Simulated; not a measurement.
# HgGe8Tm2, a composed functional: a self-consistent calculation at fixed positions

Program: an electronic-structure code (development build), plane waves with its own PAW datasets. The cell is a known structure type with other elements put in, at an estimated volume. It was generated, and needn't be a real material.

## Input

Lengths are in Å, energies in eV and positions fractional. Keys for the starting density, mixing and convergence are left out.

```yaml
crystal:
  lattice:
    - [4.269022, 0.0, 0.0]
    - [0.0, 4.269022, 0.0]
    - [0.0, 0.0, 11.179324]
  atoms:
    - { symbol: Hg, position: [0.0, 0.0, 0.0] }
    - { symbol: Ge, position: [0.0, 0.5, 0.1085] }
    - { symbol: Ge, position: [0.5, 0.0, 0.1085] }
    - { symbol: Ge, position: [0.0, 0.5, 0.8915] }
    - { symbol: Ge, position: [0.5, 0.0, 0.8915] }
    - { symbol: Ge, position: [0.5, 0.5, 0.283] }
    - { symbol: Ge, position: [0.5, 0.5, 0.717] }
    - { symbol: Tm, position: [0.0, 0.0, 0.315] }
    - { symbol: Tm, position: [0.0, 0.0, 0.685] }
    - { symbol: Ge, position: [0.0, 0.5, 0.5] }
    - { symbol: Ge, position: [0.5, 0.0, 0.5] }
kpoints:
  mp_grid: { grid: [4, 4, 2], shift: [0.0, 0.0, 0.5] }
magnetization:
  spin_polarized: false
scf:
  occupations: { method: fermi_dirac, width: 0.0163 }
  lower_state_search: "off"
hamiltonian:
  pseudopotentials: { kind: paw }
  xc:
    exchange: { pbe: { weight: 1.0, kappa: 0.465, mu: 0.2329 } }
    correlation: lda
basis:
  ecutwfc: 420
```

## Result

- Free energy: -74515.4235 eV per cell, -6774.1294 eV per atom (its zero depends on the PAW datasets)
- Energy extrapolated to zero smearing: -74515.4108 eV per cell
- Valence electrons: 178
- k-points at the start of the run: 6
- Spin: not polarised

Electrons near each atom are the smooth valence density's integral over a sphere (radii in Å: Hg 1.40, Ge 1.40, Tm 1.40). The spheres may overlap, only waves up to 11 Å⁻¹ are summed, and the values aren't ionic charges.

| Atom | Electrons |
|---|---|
| Hg 1 | 19.49 |
| Ge 2 | 13.35 |
| Ge 3 | 13.35 |
| Ge 4 | 13.35 |
| Ge 5 | 13.35 |
| Ge 6 | 12.91 |
| Ge 7 | 12.91 |
| Tm 8 | 21.07 |
| Tm 9 | 21.07 |
| Ge 10 | 12.89 |
| Ge 11 | 12.89 |

Long-wave Fourier components of the smooth valence density, as its integral over the cell times exp(-iG·r), in electrons:

| h k l | d, Å | Re | Im |
|---|---|---|---|
| 0 0 1 | 11.179 | 10.9 | 0.00 |
| 0 0 2 | 5.590 | 1.81 | 0.00 |
| 0 1 0 | 4.269 | 30.0 | 0.00 |
| 1 0 0 | 4.269 | 30.0 | 0.00 |
| 0 1 1 | 3.988 | 5.14 | 0.00 |
| 0 1 -1 | 3.988 | 5.14 | 0.00 |
| 1 0 1 | 3.988 | 5.14 | 0.00 |
| 1 0 -1 | 3.988 | 5.14 | 0.00 |
| 0 0 3 | 3.726 | 18.9 | 0.00 |
| 0 1 2 | 3.393 | 9.59 | 0.00 |
| 0 1 -2 | 3.393 | 9.59 | 0.00 |
| 1 0 2 | 3.393 | 9.59 | 0.00 |
| 1 0 -2 | 3.393 | 9.59 | 0.00 |
| 1 1 0 | 3.019 | 5.16 | 0.00 |

This state isn't known to be the ground state.
